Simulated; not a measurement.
# Mn2O6Ge2, PBEsol: a self-consistent calculation at fixed positions

Program: an electronic-structure code (development build), plane waves with its own PAW datasets. The cell is a crystal's, with a point defect. It was generated, and needn't be a real material.

## Input

Lengths are in Å, energies in eV and positions fractional. Keys for the starting density, mixing and convergence are left out.

```yaml
crystal:
  lattice:
    - [5.045982, 0.05707, -0.036263]
    - [-2.473567, 4.288934, 0.004075]
    - [-2.541043, 1.395168, 4.993904]
  atoms:
    - { symbol: Mn, position: [0.343152, 0.633536, 0.084409] }
    - { symbol: Mn, position: [0.62248, 0.36221, 0.933424] }
    - { symbol: O, position: [0.157226, 0.842159, 0.47137] }
    - { symbol: Ge, position: [0.843202, 0.181476, 0.517349] }
    - { symbol: O, position: [0.558453, 0.786079, 0.730492] }
    - { symbol: Ge, position: [0.205333, 0.067744, 0.692363] }
    - { symbol: O, position: [0.942284, 0.416083, 0.729088] }
    - { symbol: O, position: [0.434502, 0.221627, 0.272379] }
    - { symbol: O, position: [0.792479, 0.954434, 0.268152] }
    - { symbol: O, position: [0.049651, 0.57897, 0.268715] }
kpoints:
  mp_grid: { grid: [4, 4, 4], shift: [0.5, 0.0, 0.5] }
magnetization:
  spin_polarized: false
scf:
  occupations: { method: fermi_dirac }
  lower_state_search: "off"
hamiltonian:
  pseudopotentials: { kind: paw }
  xc: pbesol
basis:
  ecutwfc: 420
```

## Result

- Free energy: -19592.6418 eV per cell, -1959.2642 eV per atom (its zero depends on the PAW datasets)
- Energy extrapolated to zero smearing: -19592.4670 eV per cell
- Valence electrons: 94
- k-points at the start of the run: 32
- Spin: not polarised

Electrons near each atom are the smooth valence density's integral over a sphere (radii in Å: Mn 1.40, O 0.95, Ge 1.40). The spheres may overlap, only waves up to 11 Å⁻¹ are summed, and the values aren't ionic charges.

| Atom | Electrons |
|---|---|
| Mn 1 | 14.39 |
| Mn 2 | 14.55 |
| O 3 | 5.40 |
| Ge 4 | 14.55 |
| O 5 | 5.50 |
| Ge 6 | 14.04 |
| O 7 | 5.59 |
| O 8 | 5.53 |
| O 9 | 5.49 |
| O 10 | 5.53 |

Long-wave Fourier components of the smooth valence density, as its integral over the cell times exp(-iG·r), in electrons:

| h k l | d, Å | Re | Im |
|---|---|---|---|
| 0 0 1 | 4.980 | -1.70 | 4.95 |
| 1 0 0 | 4.203 | -1.76 | -2.42 |
| 1 -1 -1 | 4.154 | -7.03 | -7.87 |
| 0 1 0 | 4.154 | -0.18 | -9.54 |
| 1 0 -1 | 3.816 | -20.5 | -4.09 |
| 0 1 1 | 3.728 | -12.9 | 12.2 |
| 1 -1 0 | 3.721 | -9.33 | 0.27 |
| 1 -1 -2 | 2.836 | -23.9 | 5.25 |
| 0 1 -1 | 2.833 | -29.5 | 0.78 |
| 1 0 1 | 2.826 | -21.5 | -1.27 |
| 1 1 0 | 2.524 | 19.8 | -4.13 |
| 2 -1 -1 | 2.522 | 16.4 | 9.00 |
| 0 0 2 | 2.490 | -2.54 | -6.61 |
| 1 0 -2 | 2.490 | 10.4 | 9.83 |

This state isn't known to be the ground state.
